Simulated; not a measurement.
# Ag4Rb4, LDA: a self-consistent calculation at fixed positions

Program: an electronic-structure code (development build), plane waves with its own PAW datasets. The cell is disordered. It was generated, and needn't be a real material.

## Input

Lengths are in Å, energies in eV and positions fractional. Keys for the starting density, mixing and convergence are left out.

```yaml
crystal:
  lattice:
    - [6.369019, 0.644463, -0.304233]
    - [0.212137, 6.050025, -0.591649]
    - [0.89937, 3.501687, 6.295909]
  atoms:
    - { symbol: Ag, position: [0.460992, 0.129464, 0.843094] }
    - { symbol: Ag, position: [0.305109, 0.520889, 0.932444] }
    - { symbol: Ag, position: [0.143076, 0.981031, 0.715246] }
    - { symbol: Ag, position: [0.111323, 0.638655, 0.558507] }
    - { symbol: Rb, position: [0.509024, 0.937013, 0.372818] }
    - { symbol: Rb, position: [0.786656, 0.352722, 0.464313] }
    - { symbol: Rb, position: [0.030491, 0.051891, 0.12735] }
    - { symbol: Rb, position: [0.768684, 0.651338, 0.926502] }
kpoints:
  mp_grid: { grid: [3, 3, 3], shift: [0.5, 0.0, 0.0] }
magnetization:
  spin_polarized: false
scf:
  occupations: { method: cold, width: 0.0179 }
  lower_state_search: "off"
hamiltonian:
  pseudopotentials: { kind: paw }
  xc: lda
basis:
  ecutwfc: 420
```

## Result

- Free energy: -42512.6745 eV per cell, -5314.0843 eV per atom (its zero depends on the PAW datasets)
- Energy extrapolated to zero smearing: -42512.6742 eV per cell
- Valence electrons: 112
- k-points at the start of the run: 14
- Spin: not polarised

Electrons near each atom are the smooth valence density's integral over a sphere (radii in Å: Ag 1.40, Rb 1.40). The spheres may overlap, only waves up to 11 Å⁻¹ are summed, and the values aren't ionic charges.

| Atom | Electrons |
|---|---|
| Ag 1 | 18.04 |
| Ag 2 | 18.03 |
| Ag 3 | 18.08 |
| Ag 4 | 18.02 |
| Rb 5 | 7.47 |
| Rb 6 | 7.49 |
| Rb 7 | 7.50 |
| Rb 8 | 7.50 |

Long-wave Fourier components of the smooth valence density, as its integral over the cell times exp(-iG·r), in electrons:

| h k l | d, Å | Re | Im |
|---|---|---|---|
| 0 0 1 | 6.632 | 4.92 | 36.1 |
| 1 0 0 | 6.325 | 3.77 | -31.9 |
| 0 1 0 | 5.550 | 5.49 | 5.36 |
| 0 1 1 | 5.417 | -2.37 | -4.98 |
| 1 0 1 | 4.778 | 3.83 | -5.96 |
| 1 1 1 | 4.486 | -14.9 | 6.29 |
| 1 0 -1 | 4.400 | -41.6 | -3.81 |
| 1 1 0 | 4.385 | 3.24 | 14.7 |
| 1 -1 0 | 3.986 | -11.5 | -16.5 |
| 1 -1 -1 | 3.821 | 4.79 | 8.76 |
| 0 1 -1 | 3.620 | -1.39 | -14.9 |
| 0 1 2 | 3.510 | -26.0 | 5.40 |
| 0 0 2 | 3.316 | 8.36 | 13.6 |
| 1 1 2 | 3.282 | -7.97 | -0.92 |

This state isn't known to be the ground state.
